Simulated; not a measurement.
# Pt4Al4Ca4, a composed functional: a self-consistent calculation at fixed positions

Program: an electronic-structure code (development build), plane waves with its own PAW datasets. The cell is strained, with displaced atoms. It was generated, and needn't be a real material.

## Input

Lengths are in Å, energies in eV and positions fractional. Keys for the starting density, mixing and convergence are left out.

```yaml
crystal:
  lattice:
    - [7.080537, 0.149393, -0.403871]
    - [0.089436, 4.061848, -0.122528]
    - [-0.43747, -0.221696, 7.574804]
  atoms:
    - { symbol: Pt, position: [0.796909, 0.248838, 0.412591] }
    - { symbol: Pt, position: [0.700627, 0.790789, 0.869504] }
    - { symbol: Pt, position: [0.270204, 0.247179, 0.123478] }
    - { symbol: Pt, position: [0.242723, 0.810293, 0.625486] }
    - { symbol: Al, position: [0.164592, 0.257883, 0.474139] }
    - { symbol: Al, position: [0.356398, 0.78585, 0.932169] }
    - { symbol: Al, position: [0.653987, 0.307624, 0.092245] }
    - { symbol: Al, position: [0.829104, 0.707447, 0.579755] }
    - { symbol: Ca, position: [0.473307, 0.710734, 0.314552] }
    - { symbol: Ca, position: [0.03469, 0.289506, 0.813051] }
    - { symbol: Ca, position: [0.978308, 0.788709, 0.174586] }
    - { symbol: Ca, position: [0.532675, 0.246826, 0.69051] }
kpoints:
  mp_grid: { grid: [3, 5, 3], shift: [0.0, 0.0, 0.5] }
magnetization:
  spin_polarized: false
scf:
  occupations: { method: fermi_dirac }
  lower_state_search: "off"
hamiltonian:
  pseudopotentials: { kind: paw }
  xc: { exchange: { rpw86: 0.83, rpbe: 0.17 }, correlation: pbe }
basis:
  ecutwfc: 420
```

## Result

- Free energy: -59889.5514 eV per cell, -4990.7959 eV per atom (its zero depends on the PAW datasets)
- Energy extrapolated to zero smearing: -59889.4636 eV per cell
- Valence electrons: 124
- k-points at the start of the run: 23
- Spin: not polarised

Electrons near each atom are the smooth valence density's integral over a sphere (radii in Å: Pt 1.40, Al 1.40, Ca 1.40). The spheres may overlap, only waves up to 11 Å⁻¹ are summed, and the values aren't ionic charges.

| Atom | Electrons |
|---|---|
| Pt 1 | 17.29 |
| Pt 2 | 17.24 |
| Pt 3 | 17.18 |
| Pt 4 | 17.35 |
| Al 5 | 2.66 |
| Al 6 | 2.57 |
| Al 7 | 2.27 |
| Al 8 | 2.74 |
| Ca 9 | 8.75 |
| Ca 10 | 8.74 |
| Ca 11 | 8.64 |
| Ca 12 | 8.89 |

Long-wave Fourier components of the smooth valence density, as its integral over the cell times exp(-iG·r), in electrons:

| h k l | d, Å | Re | Im |
|---|---|---|---|
| 0 0 1 | 7.529 | -2.24 | 4.47 |
| 1 0 0 | 7.042 | -2.01 | -1.58 |
| 1 0 -1 | 5.458 | 2.77 | 0.63 |
| 1 0 1 | 4.876 | -2.21 | -5.98 |
| 0 1 0 | 4.054 | 6.68 | -1.67 |
| 0 0 2 | 3.764 | -10.3 | -2.59 |
| 0 1 -1 | 3.656 | 10.9 | -1.97 |
| 1 1 0 | 3.573 | 0.19 | -6.74 |
| 2 0 0 | 3.521 | -22.6 | 0.24 |
| 0 1 1 | 3.489 | -10.6 | 6.61 |
| 1 0 -2 | 3.487 | 44.2 | 4.87 |
| 1 -1 0 | 3.457 | 0.90 | 3.47 |
| 1 1 -1 | 3.369 | -36.5 | 9.95 |
| 2 0 -1 | 3.337 | -15.4 | -4.90 |

This state isn't known to be the ground state.
